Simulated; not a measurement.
# Cu4Mg2, a composed functional: a self-consistent calculation at fixed positions

Program: an electronic-structure code (development build), plane waves with its own PAW datasets. The cell matches entry 4124693 of the Crystallography Open Database, at 1.021 times its volume per atom.

## Input

Lengths are in Å, energies in eV and positions fractional. Keys for the starting density, mixing and convergence are left out.

```yaml
crystal:
  lattice:
    - [0.0, 3.51923375, 3.51923375]
    - [3.51923375, 0.0, 3.51923375]
    - [3.51923375, 3.51923375, 0.0]
  atoms:
    - { symbol: Cu, position: [0.625, 0.625, 0.625], spin: 1.0 }
    - { symbol: Cu, position: [0.125, 0.625, 0.625], spin: -1.0 }
    - { symbol: Cu, position: [0.625, 0.625, 0.125], spin: 1.0 }
    - { symbol: Cu, position: [0.625, 0.125, 0.625], spin: -1.0 }
    - { symbol: Mg, position: [0.0, 0.0, 0.0] }
    - { symbol: Mg, position: [0.25, 0.25, 0.25] }
kpoints:
  mp_grid: { grid: [3, 3, 3], shift: [0, 0, 0] }
magnetization:
  spin_polarized: true
scf:
  occupations: { method: fermi_dirac }
hamiltonian:
  pseudopotentials: { kind: paw }
  xc: { preset: r2scan0, exx: 0.355 }
basis:
  ecutwfc: 500
```

## Result

The hybrid ran on the mesh above. Its free energy and density were then corrected to a 5×5×5 mesh, by adding the change that an r2SCAN run showed between the two meshes.

- Free energy: -30365.2618 eV per cell, -5060.8770 eV per atom (its zero depends on the PAW datasets)
- Valence electrons: 96
- k-points at the start of the run: 8
- Spin: collinear
- Total spin moment of the cell: about -0.4 μB

Electrons near each atom are the smooth valence density's integral over a sphere (radii in Å: Cu 1.40, Mg 1.40). The spheres may overlap, only waves up to 11 Å⁻¹ are summed, and the values aren't ionic charges. The spin moments are the program's own, from other spheres that don't overlap.

| Atom | Electrons | Spin moment, μB |
|---|---|---|
| Cu 1 | 18.74 | -0.03 |
| Cu 2 | 18.74 | -0.03 |
| Cu 3 | 18.74 | -0.03 |
| Cu 4 | 18.74 | -0.03 |
| Mg 5 | 8.77 | -0.04 |
| Mg 6 | 8.77 | -0.04 |

Long-wave Fourier components of the smooth valence density, as its integral over the cell times exp(-iG·r), in electrons:

| h k l | d, Å | Re | Im |
|---|---|---|---|
| 0 0 1 | 4.064 | -15.1 | 15.1 |
| 0 1 0 | 4.064 | -15.1 | 15.1 |
| 1 0 0 | 4.064 | -15.1 | 15.1 |
| 1 1 1 | 4.064 | -15.1 | -15.1 |
| 0 1 -1 | 2.489 | 12.9 | 0.00 |
| 1 0 -1 | 2.489 | 12.9 | 0.00 |
| 1 1 2 | 2.489 | 12.9 | 0.00 |
| 1 2 1 | 2.489 | 12.9 | 0.00 |
| 1 -1 0 | 2.489 | 13.0 | 0.00 |
| 2 1 1 | 2.489 | 12.9 | 0.00 |
| 0 1 2 | 2.122 | 22.9 | 22.9 |
| 0 2 1 | 2.122 | 22.9 | 22.9 |
| 1 0 2 | 2.122 | 22.9 | 22.9 |
| 1 1 -1 | 2.122 | 22.9 | -22.9 |

This state isn't known to be the ground state.
